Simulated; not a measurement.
# Li2P2H4O4, r2SCAN: a self-consistent calculation at fixed positions

Program: an electronic-structure code (development build), plane waves with its own PAW datasets. The cell is strained, with displaced atoms. It was generated, and needn't be a real material.

## Input

Lengths are in Å, energies in eV and positions fractional. Keys for the starting density, mixing and convergence are left out.

```yaml
crystal:
  lattice:
    - [0.022588, 5.365628, 0.031442]
    - [4.600713, -2.662917, 0.086236]
    - [1.885782, -0.028069, -6.17257]
  atoms:
    - { symbol: Li, position: [0.256716, 0.997101, 0.000295] }
    - { symbol: Li, position: [0.750907, 0.998248, 0.998798] }
    - { symbol: P, position: [0.819653, 0.621102, 0.729851] }
    - { symbol: P, position: [0.191755, 0.375752, 0.268779] }
    - { symbol: H, position: [0.660486, 0.68977, 0.580097] }
    - { symbol: H, position: [0.966913, 0.300233, 0.419769] }
    - { symbol: H, position: [0.339611, 0.320418, 0.415748] }
    - { symbol: H, position: [0.031634, 0.692198, 0.582882] }
    - { symbol: O, position: [0.910801, 0.831141, 0.856011] }
    - { symbol: O, position: [0.080691, 0.166247, 0.140366] }
    - { symbol: O, position: [0.645243, 0.292275, 0.842991] }
    - { symbol: O, position: [0.353216, 0.712283, 0.155] }
kpoints:
  mp_grid: { grid: [4, 4, 3], shift: [0.5, 0.5, 0.0] }
magnetization:
  spin_polarized: false
scf:
  occupations: { method: fermi_dirac }
  lower_state_search: "off"
hamiltonian:
  pseudopotentials: { kind: paw }
  xc: r2scan
basis:
  ecutwfc: 500
```

## Result

- Free energy: -4273.1856 eV per cell, -356.0988 eV per atom (its zero depends on the PAW datasets)
- Energy extrapolated to zero smearing: -4273.1856 eV per cell
- Valence electrons: 44
- k-points at the start of the run: 24
- Spin: not polarised

Electrons near each atom are the smooth valence density's integral over a sphere (radii in Å: Li 1.40, P 1.39, H 0.66, O 0.95). The spheres may overlap, only waves up to 11 Å⁻¹ are summed, and the values aren't ionic charges.

| Atom | Electrons |
|---|---|
| Li 1 | 3.67 |
| Li 2 | 3.74 |
| P 3 | 8.55 |
| P 4 | 8.36 |
| H 5 | 0.82 |
| H 6 | 0.81 |
| H 7 | 0.88 |
| H 8 | 0.86 |
| O 9 | 6.05 |
| O 10 | 6.04 |
| O 11 | 5.95 |
| O 12 | 5.92 |

Long-wave Fourier components of the smooth valence density, as its integral over the cell times exp(-iG·r), in electrons:

| h k l | d, Å | Re | Im |
|---|---|---|---|
| 0 0 1 | 6.212 | 14.5 | 0.13 |
| 1 0 0 | 4.616 | 5.77 | 0.18 |
| 1 -1 0 | 4.569 | 5.59 | 0.05 |
| 0 1 0 | 4.440 | 1.85 | 0.13 |
| 0 1 1 | 4.189 | 3.93 | -0.10 |
| 1 -1 -1 | 3.975 | -15.0 | 0.06 |
| 1 0 1 | 3.962 | -15.1 | 0.07 |
| 1 0 -1 | 3.493 | 16.0 | -0.04 |
| 1 -1 1 | 3.444 | 15.6 | 0.12 |
| 0 1 -1 | 3.223 | 9.56 | 0.20 |
| 0 0 2 | 3.106 | -3.54 | -0.08 |
| 0 1 2 | 2.948 | 8.48 | -0.16 |
| 1 -1 -2 | 2.768 | -9.08 | 0.00 |
| 1 0 2 | 2.749 | -9.42 | -0.36 |

This state isn't known to be the ground state.
